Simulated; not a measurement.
# Mg4Gd2, PBE: a self-consistent calculation at fixed positions

Program: an electronic-structure code (development build), plane waves with its own PAW datasets. The cell is a crystal's, with a point defect. It was generated, and needn't be a real material.

## Input

Lengths are in Å, energies in eV and positions fractional. Keys for the starting density, mixing and convergence are left out.

```yaml
crystal:
  lattice:
    - [-0.083756, 4.074733, 4.1529]
    - [4.070572, 0.011194, 4.05795]
    - [4.190701, 4.099912, -0.108935]
  atoms:
    - { symbol: Mg, position: [0.003226, 0.99861, 0.022811] }
    - { symbol: Gd, position: [0.229887, 0.245681, 0.264373] }
    - { symbol: Mg, position: [0.619077, 0.625241, 0.622352] }
    - { symbol: Mg, position: [0.111323, 0.625528, 0.648868] }
    - { symbol: Gd, position: [0.644123, 0.614435, 0.116027] }
    - { symbol: Mg, position: [0.63079, 0.101699, 0.622563] }
kpoints:
  mp_grid: { grid: [4, 4, 4], shift: [0.0, 0.5, 0.5] }
magnetization:
  spin_polarized: false
scf:
  occupations: { method: fermi_dirac }
  lower_state_search: "off"
hamiltonian:
  pseudopotentials: { kind: paw }
  xc: pbe
basis:
  ecutwfc: 420
```

## Result

- Free energy: -26344.6622 eV per cell, -4390.7770 eV per atom (its zero depends on the PAW datasets)
- Energy extrapolated to zero smearing: -26343.8253 eV per cell
- Valence electrons: 76
- k-points at the start of the run: 32
- Spin: not polarised

Electrons near each atom are the smooth valence density's integral over a sphere (radii in Å: Mg 1.40, Gd 1.40). The spheres may overlap, only waves up to 11 Å⁻¹ are summed, and the values aren't ionic charges.

| Atom | Electrons |
|---|---|
| Mg 1 | 8.86 |
| Gd 2 | 15.87 |
| Mg 3 | 9.09 |
| Mg 4 | 9.09 |
| Gd 5 | 16.07 |
| Mg 6 | 9.11 |

Long-wave Fourier components of the smooth valence density, as its integral over the cell times exp(-iG·r), in electrons:

| h k l | d, Å | Re | Im |
|---|---|---|---|
| 0 0 1 | 4.873 | 0.47 | -6.17 |
| 1 0 0 | 4.834 | -3.97 | 3.53 |
| 1 1 1 | 4.708 | -8.37 | -3.26 |
| 0 1 0 | 4.691 | -6.88 | 2.28 |
| 0 1 1 | 4.169 | -9.19 | 4.72 |
| 1 1 0 | 4.156 | -6.90 | -7.25 |
| 1 0 1 | 4.082 | -3.44 | 3.16 |
| 1 0 -1 | 3.018 | 14.4 | 3.11 |
| 1 1 2 | 2.929 | 13.6 | -3.96 |
| 0 1 -1 | 2.917 | 13.9 | 2.14 |
| 2 1 1 | 2.908 | 20.1 | -0.63 |
| 1 -1 0 | 2.904 | 20.3 | -0.17 |
| 1 2 1 | 2.874 | 20.4 | -2.11 |
| 0 1 2 | 2.549 | 19.3 | 17.0 |

This state isn't known to be the ground state.
